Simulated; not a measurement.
# Rh2Ti2O4, r2SCAN +U: a self-consistent calculation at fixed positions

Program: an electronic-structure code (development build), plane waves with its own PAW datasets. The cell is a known structure type with other elements put in, at an estimated volume. It was generated, and needn't be a real material.

## Input

Lengths are in Å, energies in eV and positions fractional. Keys for the starting density, mixing and convergence are left out.

```yaml
crystal:
  lattice:
    - [3.14662133, -1.81669992, 5.85493528]
    - [-1.57331016, 2.72505595, 0.0]
    - [3.14662133, 1.81669992, -5.85493528]
  atoms:
    - { symbol: Rh, position: [0.0, 0.0, 0.5], spin: 1.0 }
    - { symbol: Rh, position: [0.5, 0.0, 0.0], spin: -1.0 }
    - { symbol: Ti, position: [0.0, 0.0, 0.0], spin: 1.0 }
    - { symbol: Ti, position: [0.5, 0.0, 0.5], spin: -1.0 }
    - { symbol: O, position: [0.222, 0.222, 0.889] }
    - { symbol: O, position: [0.722, 0.222, 0.389] }
    - { symbol: O, position: [0.278, 0.778, 0.611] }
    - { symbol: O, position: [0.778, 0.778, 0.111] }
kpoints:
  mp_grid: { grid: [4, 7, 4], shift: [0.0, 0.5, 0.0] }
magnetization:
  spin_polarized: true
scf:
  occupations: { method: fermi_dirac }
hamiltonian:
  pseudopotentials: { kind: paw }
  xc: r2scan
  hubbard:
    projectors: atomic
    sites:
      - { species: Rh, l: d, u_eff: 3.65 }
      - { species: Ti, l: d, u_eff: 6.13 }
total_charge: 1
basis:
  ecutwfc: 500
```

## Result

- Free energy: -20113.5956 eV per cell, -2514.1995 eV per atom (its zero depends on the PAW datasets)
- Energy extrapolated to zero smearing: -20113.5891 eV per cell
- Valence electrons: 81
- k-points at the start of the run: 58 (the crystal's symmetry wasn't imposed)
- Spin: collinear
- Total spin moment of the cell: about 1.1 μB

Electrons near each atom are the smooth valence density's integral over a sphere (radii in Å: Rh 1.40, Ti 1.40, O 0.95). The spheres may overlap, only waves up to 11 Å⁻¹ are summed, and the values aren't ionic charges. The spin moments are the program's own, from other spheres that don't overlap.

| Atom | Electrons | Spin moment, μB |
|---|---|---|
| Rh 1 | 16.47 | 0.01 |
| Rh 2 | 16.48 | 0.04 |
| Ti 3 | 11.08 | 1.20 |
| Ti 4 | 10.87 | -0.79 |
| O 5 | 5.75 | -0.04 |
| O 6 | 5.75 | 0.03 |
| O 7 | 5.75 | 0.03 |
| O 8 | 5.75 | -0.04 |

Long-wave Fourier components of the smooth valence density, as its integral over the cell times exp(-iG·r), in electrons:

| h k l | d, Å | Re | Im |
|---|---|---|---|
| 1 0 -1 | 5.855 | -20.4 | 0.00 |
| 0 0 1 | 5.205 | 0.16 | 0.00 |
| 1 0 0 | 4.631 | 0.15 | 0.00 |
| 1 0 -2 | 3.419 | 0.12 | 0.00 |
| 1 -1 0 | 3.147 | 0.16 | 0.00 |
| 2 0 -1 | 2.953 | 0.16 | 0.00 |
| 2 0 -2 | 2.928 | 26.1 | 0.00 |
| 0 1 -1 | 2.772 | 0.12 | 0.00 |
| 2 -1 -1 | 2.772 | 0.12 | 0.00 |
| 1 -1 -1 | 2.693 | 6.64 | 0.00 |
| 1 0 1 | 2.693 | 6.58 | 0.00 |
| 1 -1 1 | 2.693 | 6.54 | 0.00 |
| 0 1 0 | 2.603 | 34.4 | 0.00 |
| 0 0 2 | 2.603 | 34.3 | 0.00 |

This state isn't known to be the ground state.
